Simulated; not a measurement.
# YV2O8K3, PBE +U: a self-consistent calculation at fixed positions

Program: an electronic-structure code (development build), plane waves with its own PAW datasets. The cell is strained, with displaced atoms. It was generated, and needn't be a real material.

## Input

Lengths are in Å, energies in eV and positions fractional. Keys for the starting density, mixing and convergence are left out.

```yaml
crystal:
  lattice:
    - [5.93764961, 0.00923328, -0.00912639]
    - [-2.96082854, 5.14233991, 0.01397807]
    - [-0.0118239, 0.01408464, 7.71502055]
  atoms:
    - { symbol: "Y", position: [0.00469759, 0.00648906, 0.50117689] }
    - { symbol: V, position: [0.67479601, 0.32477894, 0.75413857], spin: 2.0 }
    - { symbol: V, position: [0.32443376, 0.66016092, 0.24729511], spin: 2.0 }
    - { symbol: O, position: [0.66222163, 0.32426473, 0.95586137] }
    - { symbol: O, position: [0.33705685, 0.66268256, 0.03799251] }
    - { symbol: O, position: [0.35375184, 0.17324356, 0.66848357] }
    - { symbol: O, position: [0.82430186, 0.17474341, 0.68079848] }
    - { symbol: O, position: [0.83169389, 0.65670776, 0.67488731] }
    - { symbol: O, position: [0.17787108, 0.3407315, 0.33158528] }
    - { symbol: O, position: [0.19225674, 0.83081023, 0.33065827] }
    - { symbol: O, position: [0.65422346, 0.82946873, 0.33210275] }
    - { symbol: K, position: [0.67756777, 0.3395643, 0.29190676] }
    - { symbol: K, position: [0.31977335, 0.65191439, 0.70658739] }
    - { symbol: K, position: [0.01100016, 0.00679852, 0.9960191] }
kpoints:
  mp_grid: { grid: [4, 4, 3], shift: [0.0, 0.5, 0.0] }
magnetization:
  spin_polarized: true
scf:
  occupations: { method: fermi_dirac, width: 0.0256 }
hamiltonian:
  pseudopotentials: { kind: paw }
  xc: pbe
  hubbard:
    projectors: all-electron-ortho-atomic
    sites: [{ species: V, l: d, u: 4.16, j: 0.89 }]
total_charge: -1
basis:
  ecutwfc: 420
```

## Result

- Free energy: -18827.1554 eV per cell, -1344.7968 eV per atom (its zero depends on the PAW datasets)
- Energy extrapolated to zero smearing: -18827.1518 eV per cell
- Valence electrons: 113
- k-points at the start of the run: 24
- Spin: collinear
- Total spin moment of the cell: about 1.0 μB

Electrons near each atom are the smooth valence density's integral over a sphere (radii in Å: Y 1.40, V 1.40, O 0.95, K 1.40). The spheres may overlap, only waves up to 11 Å⁻¹ are summed, and the values aren't ionic charges. The spin moments are the program's own, from other spheres that don't overlap.

| Atom | Electrons | Spin moment, μB |
|---|---|---|
| Y 1 | 9.16 | 0.01 |
| V 2 | 15.32 | 0.16 |
| V 3 | 14.91 | 0.50 |
| O 4 | 5.86 | -0.01 |
| O 5 | 5.79 | -0.02 |
| O 6 | 5.73 | -0.02 |
| O 7 | 5.83 | -0.01 |
| O 8 | 5.71 | -0.02 |
| O 9 | 5.77 | 0.00 |
| O 10 | 5.79 | -0.01 |
| O 11 | 5.72 | 0.00 |
| K 12 | 7.87 | 0.00 |
| K 13 | 7.87 | 0.00 |
| K 14 | 7.81 | 0.00 |

Long-wave Fourier components of the smooth valence density, as its integral over the cell times exp(-iG·r), in electrons:

| h k l | d, Å | Re | Im |
|---|---|---|---|
| 0 0 1 | 7.715 | -10.6 | 0.66 |
| 1 0 0 | 5.150 | -3.44 | -1.14 |
| 0 1 0 | 5.147 | -4.31 | -1.60 |
| 1 -1 0 | 5.136 | -5.80 | 0.81 |
| 0 1 1 | 4.289 | 11.9 | 0.20 |
| 1 0 -1 | 4.285 | 12.2 | -0.43 |
| 1 -1 -1 | 4.284 | -23.7 | 0.76 |
| 1 0 1 | 4.282 | -24.4 | 1.19 |
| 0 1 -1 | 4.274 | -24.1 | -0.77 |
| 1 -1 1 | 4.267 | 11.3 | -0.75 |
| 0 0 2 | 3.857 | -24.9 | 1.42 |
| 0 1 2 | 3.092 | 19.8 | 1.06 |
| 1 -1 -2 | 3.091 | 18.0 | -0.13 |
| 1 0 -2 | 3.089 | 18.0 | -1.09 |

This state isn't known to be the ground state.
